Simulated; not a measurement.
# Si4Ce2Cu2, PBE: a self-consistent calculation at fixed positions

Program: an electronic-structure code (development build), plane waves with its own PAW datasets. The cell is a known structure type with other elements put in, at an estimated volume. It was generated, and needn't be a real material.

## Input

Lengths are in Å, energies in eV and positions fractional. Keys for the starting density, mixing and convergence are left out.

```yaml
crystal:
  lattice:
    - [4.24048802, 0.0, 0.0]
    - [2.12024401, -9.07019078, 0.0]
    - [0.0, 0.0, -4.19409289]
  atoms:
    - { symbol: Si, position: [0.042, 0.916, 0.75] }
    - { symbol: Si, position: [0.958, 0.084, 0.25] }
    - { symbol: Ce, position: [0.391, 0.218, 0.75] }
    - { symbol: Ce, position: [0.609, 0.782, 0.25] }
    - { symbol: Si, position: [0.751, 0.498, 0.75] }
    - { symbol: Si, position: [0.249, 0.502, 0.25] }
    - { symbol: Cu, position: [0.174, 0.652, 0.75] }
    - { symbol: Cu, position: [0.826, 0.348, 0.25] }
kpoints:
  mp_grid: { grid: [4, 2, 4], shift: [0.0, 0.0, 0.5] }
magnetization:
  spin_polarized: true
scf:
  occupations: { method: cold, width: 0.0212 }
hamiltonian:
  pseudopotentials: { kind: paw }
  xc: pbe
basis:
  ecutwfc: 420
```

## Result

- Free energy: -28948.4295 eV per cell, -3618.5537 eV per atom (its zero depends on the PAW datasets)
- Energy extrapolated to zero smearing: -28948.4300 eV per cell
- Valence electrons: 78
- k-points at the start of the run: 12
- Spin: collinear
- Total spin moment of the cell: about 2.1 μB

Electrons near each atom are the smooth valence density's integral over a sphere (radii in Å: Si 1.40, Ce 1.40, Cu 1.40). The spheres may overlap, only waves up to 11 Å⁻¹ are summed, and the values aren't ionic charges. The spin moments are the program's own, from other spheres that don't overlap.

| Atom | Electrons | Spin moment, μB |
|---|---|---|
| Si 1 | 3.24 | 0.01 |
| Si 2 | 3.24 | 0.01 |
| Ce 3 | 9.28 | 0.87 |
| Ce 4 | 9.28 | 0.87 |
| Si 5 | 3.29 | 0.01 |
| Si 6 | 3.29 | 0.01 |
| Cu 7 | 18.78 | 0.02 |
| Cu 8 | 18.78 | 0.02 |

Long-wave Fourier components of the smooth valence density, as its integral over the cell times exp(-iG·r), in electrons:

| h k l | d, Å | Re | Im |
|---|---|---|---|
| 0 1 0 | 9.070 | -17.9 | 0.00 |
| 0 2 0 | 4.535 | -18.3 | 0.00 |
| 1 0 0 | 4.129 | 8.19 | 0.00 |
| 1 1 0 | 4.129 | 8.19 | 0.00 |
| 0 1 1 | 3.807 | -15.4 | 0.00 |
| 0 1 -1 | 3.807 | 15.4 | 0.00 |
| 1 2 0 | 3.472 | -23.3 | 0.00 |
| 1 -1 0 | 3.472 | -23.3 | 0.00 |
| 0 2 1 | 3.079 | 29.4 | 0.00 |
| 0 2 -1 | 3.079 | -29.4 | 0.00 |
| 0 3 0 | 3.023 | 20.8 | 0.00 |
| 1 0 1 | 2.942 | 29.6 | 0.00 |
| 1 0 -1 | 2.942 | -29.6 | 0.00 |
| 1 1 1 | 2.942 | -29.6 | 0.00 |

This state isn't known to be the ground state. An open f shell has many self-consistent states, and a run often ends in a higher one.
